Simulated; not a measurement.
# P4Zn2Si2, r2SCAN: a self-consistent calculation at fixed positions

Program: an electronic-structure code (development build), plane waves with its own PAW datasets. The cell is a known structure type with other elements put in, at an estimated volume. It was generated, and needn't be a real material.

## Input

Lengths are in Å, energies in eV and positions fractional. Keys for the starting density, mixing and convergence are left out.

```yaml
crystal:
  lattice:
    - [0.0, 5.708425, 0.0]
    - [5.708425, 0.0, 0.0]
    - [2.854212, 2.854212, -5.036405]
  atoms:
    - { symbol: P, position: [0.375, 0.395, 0.75] }
    - { symbol: P, position: [0.605, 0.125, 0.25] }
    - { symbol: P, position: [0.875, 0.855, 0.75] }
    - { symbol: P, position: [0.145, 0.625, 0.25] }
    - { symbol: Zn, position: [0.5, 0.5, 0.0] }
    - { symbol: Zn, position: [0.25, 0.75, 0.5] }
    - { symbol: Si, position: [0.0, 0.0, 0.0] }
    - { symbol: Si, position: [0.75, 0.25, 0.5] }
kpoints:
  mp_grid: { grid: [4, 4, 4], shift: [0.0, 0.0, 0.5] }
magnetization:
  spin_polarized: false
scf:
  occupations: { method: gaussian, width: 0.0378 }
  lower_state_search: "off"
hamiltonian:
  pseudopotentials: { kind: paw }
  xc: r2scan
basis:
  ecutwfc: 500
```

## Result

- Free energy: -10967.6647 eV per cell, -1370.9581 eV per atom (its zero depends on the PAW datasets)
- Energy extrapolated to zero smearing: -10967.6647 eV per cell
- Valence electrons: 52
- k-points at the start of the run: 11
- Spin: not polarised

Electrons near each atom are the smooth valence density's integral over a sphere (radii in Å: P 1.39, Zn 1.40, Si 1.40). The spheres may overlap, only waves up to 11 Å⁻¹ are summed, and the values aren't ionic charges.

| Atom | Electrons |
|---|---|
| P 1 | 4.60 |
| P 2 | 4.60 |
| P 3 | 4.60 |
| P 4 | 4.60 |
| Zn 5 | 11.68 |
| Zn 6 | 11.68 |
| Si 7 | 3.14 |
| Si 8 | 3.14 |

Long-wave Fourier components of the smooth valence density, as its integral over the cell times exp(-iG·r), in electrons:

| h k l | d, Å | Re | Im |
|---|---|---|---|
| 0 1 0 | 4.966 | -8.54 | 8.54 |
| 0 1 1 | 4.966 | -8.54 | -8.54 |
| 1 0 0 | 4.966 | -8.54 | -8.54 |
| 1 0 1 | 4.966 | -8.54 | 8.54 |
| 1 1 2 | 3.150 | 19.6 | -7.88 |
| 1 1 0 | 3.150 | 19.6 | 7.88 |
| 1 -1 1 | 3.150 | 19.6 | 7.88 |
| 1 -1 -1 | 3.150 | 19.6 | -7.88 |
| 0 1 2 | 2.894 | -7.17 | 7.17 |
| 0 1 -1 | 2.894 | -7.17 | -7.17 |
| 1 0 2 | 2.894 | -7.17 | -7.17 |
| 1 0 -1 | 2.894 | -7.17 | 7.17 |
| 0 2 1 | 2.854 | 11.8 | 0.00 |
| 2 0 1 | 2.854 | 11.8 | 0.00 |

This state isn't known to be the ground state.
